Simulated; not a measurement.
# O2Cu2Cs2, r2SCAN: a self-consistent calculation at fixed positions

Program: an electronic-structure code (development build), plane waves with its own PAW datasets. The cell is strained, with displaced atoms. It was generated, and needn't be a real material.

## Input

Lengths are in Å, energies in eV and positions fractional. Keys for the starting density, mixing and convergence are left out.

```yaml
crystal:
  lattice:
    - [5.970231, -0.055596, -0.019257]
    - [3.03336, -5.162848, -0.032805]
    - [0.016603, -0.023027, -5.000267]
  atoms:
    - { symbol: O, position: [0.839505, 0.273637, 0.74627] }
    - { symbol: O, position: [0.186884, 0.717427, 0.240758] }
    - { symbol: Cu, position: [0.96041, 0.016172, 0.020429] }
    - { symbol: Cu, position: [0.023071, 0.983821, 0.519922] }
    - { symbol: Cs, position: [0.33134, 0.364805, 0.729607] }
    - { symbol: Cs, position: [0.675506, 0.640792, 0.235475] }
kpoints:
  mp_grid: { grid: [4, 4, 4], shift: [0.5, 0.5, 0.5] }
magnetization:
  spin_polarized: true
scf:
  occupations: { method: fermi_dirac, width: 0.0358 }
hamiltonian:
  pseudopotentials: { kind: paw }
  xc: r2scan
basis:
  ecutwfc: 500
```

## Result

- Free energy: -25772.1130 eV per cell, -4295.3522 eV per atom (its zero depends on the PAW datasets)
- Energy extrapolated to zero smearing: -25772.1130 eV per cell
- Valence electrons: 68
- k-points at the start of the run: 32
- Spin: collinear, with every site's spin moment under 0.01 μB

Electrons near each atom are the smooth valence density's integral over a sphere (radii in Å: O 0.95, Cu 1.40, Cs 1.40). The spheres may overlap, only waves up to 11 Å⁻¹ are summed, and the values aren't ionic charges.

| Atom | Electrons |
|---|---|
| O 1 | 5.63 |
| O 2 | 5.60 |
| Cu 3 | 18.87 |
| Cu 4 | 18.83 |
| Cs 5 | 6.71 |
| Cs 6 | 6.72 |

Long-wave Fourier components of the smooth valence density, as the integral over the cell of the density times exp(-iG·r), in electrons:

| h k l | d, Å | Re | Im |
|---|---|---|---|
| 1 1 0 | 5.203 | 38.8 | 1.48 |
| 0 1 0 | 5.134 | 24.3 | 0.08 |
| 1 0 0 | 5.119 | 33.2 | 1.44 |
| 0 0 1 | 5.000 | -0.02 | -0.09 |
| 1 1 1 | 3.624 | -1.08 | 2.29 |
| 0 1 1 | 3.598 | 15.8 | -1.92 |
| 1 1 -1 | 3.587 | 1.02 | 2.43 |
| 1 0 1 | 3.579 | -1.13 | 7.04 |
| 1 0 -1 | 3.575 | 0.76 | 5.87 |
| 0 1 -1 | 3.566 | -15.6 | -2.17 |
| 1 2 0 | 2.994 | 27.9 | 1.38 |
| 2 1 0 | 2.985 | 41.5 | 1.41 |
| 1 -1 0 | 2.946 | 24.6 | 2.37 |
| 2 2 0 | 2.602 | 25.4 | 2.77 |

This state isn't known to be the ground state.
